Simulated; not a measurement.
# Zr2CuBrO2, a composed functional: a self-consistent calculation at fixed positions

Program: an electronic-structure code (development build), plane waves with its own PAW datasets. The cell is a known structure type with other elements put in, then strained and with its atoms displaced. It was generated, and needn't be a real material.

## Input

Lengths are in Å, energies in eV and positions fractional. Keys for the starting density, mixing and convergence are left out.

```yaml
crystal:
  lattice:
    - [3.702784, 0.053563, -0.054694]
    - [-1.805006, 3.131803, -0.029768]
    - [-1.961206, 0.875021, 8.974574]
  atoms:
    - { symbol: Zr, position: [0.69752, 0.165647, 0.259323] }
    - { symbol: Zr, position: [0.212776, 0.755734, 0.738898] }
    - { symbol: Cu, position: [0.474913, 0.513836, 0.49952] }
    - { symbol: Br, position: [0.0219, 0.005581, 0.00601] }
    - { symbol: O, position: [0.415459, 0.556071, 0.3273] }
    - { symbol: O, position: [0.525213, 0.382921, 0.706872] }
kpoints:
  mp_grid: { grid: [4, 4, 1], shift: [0, 0, 0] }
magnetization:
  spin_polarized: false
scf:
  occupations: { method: fermi_dirac }
hamiltonian:
  pseudopotentials: { kind: paw }
  xc:
    exchange: hjs_pbesol
    correlation: pbesol
    exx: { coeff: 0.202, omega: 0.193 }
basis:
  ecutwfc: 420
```

## Result

The hybrid ran on the mesh above. Its free energy and density were then corrected to a 6×6×2 mesh, by adding the change that a PBEsol run showed between the two meshes.

- Free energy: -18756.7805 eV per cell, -3126.1301 eV per atom (its zero depends on the PAW datasets)
- Valence electrons: 62
- k-points at the start of the run: 10
- Spin: not polarised

Electrons near each atom are the smooth valence density's integral over a sphere (radii in Å: Zr 1.40, Cu 1.40, Br 1.40, O 0.95). The spheres may overlap, only waves up to 11 Å⁻¹ are summed, and the values aren't ionic charges.

| Atom | Electrons |
|---|---|
| Zr 1 | 10.06 |
| Zr 2 | 10.12 |
| Cu 3 | 20.14 |
| Br 4 | 6.12 |
| O 5 | 6.03 |
| O 6 | 5.81 |

Long-wave Fourier components of the smooth valence density, as its integral over the cell times exp(-iG·r), in electrons:

| h k l | d, Å | Re | Im |
|---|---|---|---|
| 0 0 1 | 8.959 | -17.7 | 0.15 |
| 0 0 2 | 4.480 | -2.51 | 1.18 |
| 1 0 0 | 3.194 | -20.7 | -4.60 |
| 1 0 -1 | 3.174 | 11.7 | 0.34 |
| 0 1 0 | 3.147 | -15.9 | 0.58 |
| 1 -1 -1 | 3.135 | -22.1 | -4.65 |
| 1 -1 0 | 3.066 | 11.1 | 2.78 |
| 0 1 1 | 3.049 | 13.3 | -3.83 |
| 0 0 3 | 2.986 | -1.91 | -2.86 |
| 0 1 -1 | 2.895 | 25.7 | 0.83 |
| 1 0 1 | 2.866 | 27.4 | 4.96 |
| 1 -1 -2 | 2.862 | 27.9 | 3.70 |
| 1 0 -2 | 2.823 | -5.92 | -0.18 |
| 1 -1 1 | 2.712 | -3.92 | -4.10 |

This state isn't known to be the ground state.
